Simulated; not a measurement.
# KO2Lu, r2SCAN: a self-consistent calculation at fixed positions

Program: an electronic-structure code (development build), plane waves with its own PAW datasets. The cell is a known structure type with other elements put in, then strained and with its atoms displaced. It was generated, and needn't be a real material.

## Input

Lengths are in Å, energies in eV and positions fractional. Keys for the starting density, mixing and convergence are left out.

```yaml
crystal:
  lattice:
    - [1.807429, 3.096378, -0.021595]
    - [-1.757374, 3.067479, -0.032152]
    - [0.001345, -2.107613, 6.156264]
  atoms:
    - { symbol: K, position: [0.024073, 0.019533, 0.008009] }
    - { symbol: O, position: [0.208561, 0.233218, 0.67501] }
    - { symbol: O, position: [0.823527, 0.750649, 0.300206] }
    - { symbol: Lu, position: [0.502702, 0.525171, 0.499847] }
kpoints:
  mp_grid: { grid: [6, 6, 3], shift: [0.5, 0.0, 0.5] }
magnetization:
  spin_polarized: false
scf:
  occupations: { method: fermi_dirac }
  lower_state_search: "off"
hamiltonian:
  pseudopotentials: { kind: paw }
  xc: r2scan
basis:
  ecutwfc: 500
```

## Result

- Free energy: -17429.7664 eV per cell, -4357.4416 eV per atom (its zero depends on the PAW datasets)
- Energy extrapolated to zero smearing: -17429.7664 eV per cell
- Valence electrons: 46
- k-points at the start of the run: 54
- Spin: not polarised

Electrons near each atom are the smooth valence density's integral over a sphere (radii in Å: K 1.40, O 0.95, Lu 1.40). The spheres may overlap, only waves up to 11 Å⁻¹ are summed, and the values aren't ionic charges.

| Atom | Electrons |
|---|---|
| K 1 | 7.90 |
| O 2 | 5.68 |
| O 3 | 5.66 |
| Lu 4 | 22.88 |

Long-wave Fourier components of the smooth valence density, as its integral over the cell times exp(-iG·r), in electrons:

| h k l | d, Å | Re | Im |
|---|---|---|---|
| 0 0 1 | 6.138 | -19.2 | -0.77 |
| 0 0 2 | 3.069 | 16.0 | -1.50 |
| 1 0 0 | 3.062 | -8.93 | -0.82 |
| 1 1 -1 | 3.048 | -12.3 | 1.92 |
| 0 1 0 | 3.015 | -11.4 | 2.12 |
| 1 0 -1 | 2.947 | 13.0 | 0.81 |
| 0 1 -1 | 2.919 | 13.1 | -2.81 |
| 1 1 0 | 2.907 | 13.1 | -3.85 |
| 1 1 -2 | 2.581 | 27.2 | -5.09 |
| 1 0 1 | 2.571 | 25.8 | -1.25 |
| 0 1 1 | 2.534 | 26.7 | -2.19 |
| 1 0 -2 | 2.379 | -7.88 | -0.72 |
| 0 1 -2 | 2.372 | -5.70 | 1.73 |
| 1 1 1 | 2.343 | -5.42 | 1.47 |

This state isn't known to be the ground state.
